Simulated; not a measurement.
# PtSnLu, r2SCAN: a self-consistent calculation at fixed positions

Program: an electronic-structure code (development build), plane waves with its own PAW datasets. The cell is a known structure type with other elements put in, at an estimated volume. It was generated, and needn't be a real material.

## Input

Lengths are in Å, energies in eV and positions fractional. Keys for the starting density, mixing and convergence are left out.

```yaml
crystal:
  lattice:
    - [0.0, 3.184531, 3.184531]
    - [3.184531, 0.0, 3.184531]
    - [3.184531, 3.184531, 0.0]
  atoms:
    - { symbol: Pt, position: [0.5, 0.5, 0.5] }
    - { symbol: Sn, position: [0.0, 0.0, 0.0] }
    - { symbol: Lu, position: [0.25, 0.25, 0.25] }
kpoints:
  mp_grid: { grid: [5, 5, 5], shift: [0.0, 0.0, 0.0] }
magnetization:
  spin_polarized: false
scf:
  occupations: { method: fermi_dirac }
  lower_state_search: "off"
hamiltonian:
  pseudopotentials: { kind: paw }
  xc: r2scan
basis:
  ecutwfc: 500
```

## Result

- Free energy: -33319.9362 eV per cell, -11106.6454 eV per atom (its zero depends on the PAW datasets)
- Energy extrapolated to zero smearing: -33319.9097 eV per cell
- Valence electrons: 57
- k-points at the start of the run: 10
- Spin: not polarised

Electrons near each atom are the smooth valence density's integral over a sphere (radii in Å: Pt 1.40, Sn 1.40, Lu 1.40). The spheres may overlap, only waves up to 11 Å⁻¹ are summed, and the values aren't ionic charges.

| Atom | Electrons |
|---|---|
| Pt 1 | 17.07 |
| Sn 2 | 12.48 |
| Lu 3 | 23.30 |

Long-wave Fourier components of the smooth valence density, as the integral over the cell of the density times exp(-iG·r), in electrons:

| h k l | d, Å | Re | Im |
|---|---|---|---|
| 0 0 1 | 3.677 | -3.27 | -19.1 |
| 0 1 0 | 3.677 | -3.27 | -19.1 |
| 1 0 0 | 3.677 | -3.27 | -19.1 |
| 1 1 1 | 3.677 | -3.27 | 19.1 |
| 0 1 1 | 3.184 | 2.23 | 0.00 |
| 1 0 1 | 3.184 | 2.23 | 0.00 |
| 1 1 0 | 3.184 | 2.23 | 0.00 |
| 0 1 -1 | 2.252 | 27.8 | 0.00 |
| 1 0 -1 | 2.252 | 27.8 | 0.00 |
| 1 1 2 | 2.252 | 27.8 | 0.00 |
| 1 2 1 | 2.252 | 27.8 | 0.00 |
| 1 -1 0 | 2.252 | 27.8 | 0.00 |
| 2 1 1 | 2.252 | 27.8 | 0.00 |
| 0 1 2 | 1.920 | -0.98 | 12.0 |

This state isn't known to be the ground state.
